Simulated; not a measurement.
# Rh3LuB, r2SCAN with spin-orbit coupling: a self-consistent calculation at fixed positions

Program: an electronic-structure code (development build), plane waves with its own PAW datasets. The cell is strained, with displaced atoms. It was generated, and needn't be a real material.

## Input

Lengths are in Å, energies in eV and positions fractional. Keys for the starting density, mixing and convergence are left out.

```yaml
crystal:
  lattice:
    - [4.257266, -0.044966, 0.04445]
    - [-0.044966, 4.135549, -0.010409]
    - [0.04445, -0.010409, 4.132809]
  atoms:
    - { symbol: Rh, position: [0.931823, 0.468152, 0.461697] }
    - { symbol: Rh, position: [0.518628, 0.001941, 0.531115] }
    - { symbol: Rh, position: [0.467428, 0.481947, 0.96008] }
    - { symbol: Lu, position: [0.983493, 0.952189, 0.002077] }
    - { symbol: B, position: [0.480178, 0.482744, 0.48796] }
kpoints:
  mp_grid: { grid: [4, 4, 4], shift: [0.5, 0.5, 0.5] }
magnetization:
  noncollinear: true
  spin_orbit: true
scf:
  occupations: { method: fermi_dirac }
hamiltonian:
  pseudopotentials: { kind: paw_fr }
  xc: r2scan
basis:
  ecutwfc: 500
```

## Result

- Free energy: -34103.9558 eV per cell, -6820.7912 eV per atom (its zero depends on the PAW datasets)
- Energy extrapolated to zero smearing: -34103.9037 eV per cell
- Valence electrons: 79
- k-points at the start of the run: 32
- Spin: spinor wavefunctions, with every site's spin moment under 0.01 μB

Electrons near each atom are the smooth valence density's integral over a sphere (radii in Å: Rh 1.40, Lu 1.40, B 1.15). The spheres may overlap, only waves up to 11 Å⁻¹ are summed, and the values aren't ionic charges.

| Atom | Electrons |
|---|---|
| Rh 1 | 16.60 |
| Rh 2 | 16.61 |
| Rh 3 | 16.59 |
| Lu 4 | 22.97 |
| B 5 | 3.61 |

Long-wave Fourier components of the smooth valence density, as its integral over the cell times exp(-iG·r), in electrons:

| h k l | d, Å | Re | Im |
|---|---|---|---|
| 1 0 0 | 4.256 | 3.91 | 6.29 |
| 0 1 0 | 4.135 | 4.34 | 1.44 |
| 0 0 1 | 4.132 | 5.10 | 2.30 |
| 1 -1 0 | 2.998 | 7.73 | -3.71 |
| 1 0 1 | 2.996 | 10.6 | -12.9 |
| 1 1 0 | 2.934 | 7.88 | 5.42 |
| 1 0 -1 | 2.934 | 7.76 | 1.38 |
| 0 1 -1 | 2.930 | 7.14 | 4.40 |
| 0 1 1 | 2.916 | 6.89 | 7.93 |
| 1 -1 1 | 2.448 | 38.1 | 1.20 |
| 1 -1 -1 | 2.406 | 39.2 | -3.30 |
| 1 1 1 | 2.405 | 33.6 | 13.8 |
| 1 1 -1 | 2.380 | 37.2 | 10.1 |
| 2 0 0 | 2.128 | 32.2 | 9.67 |

This state isn't known to be the ground state.
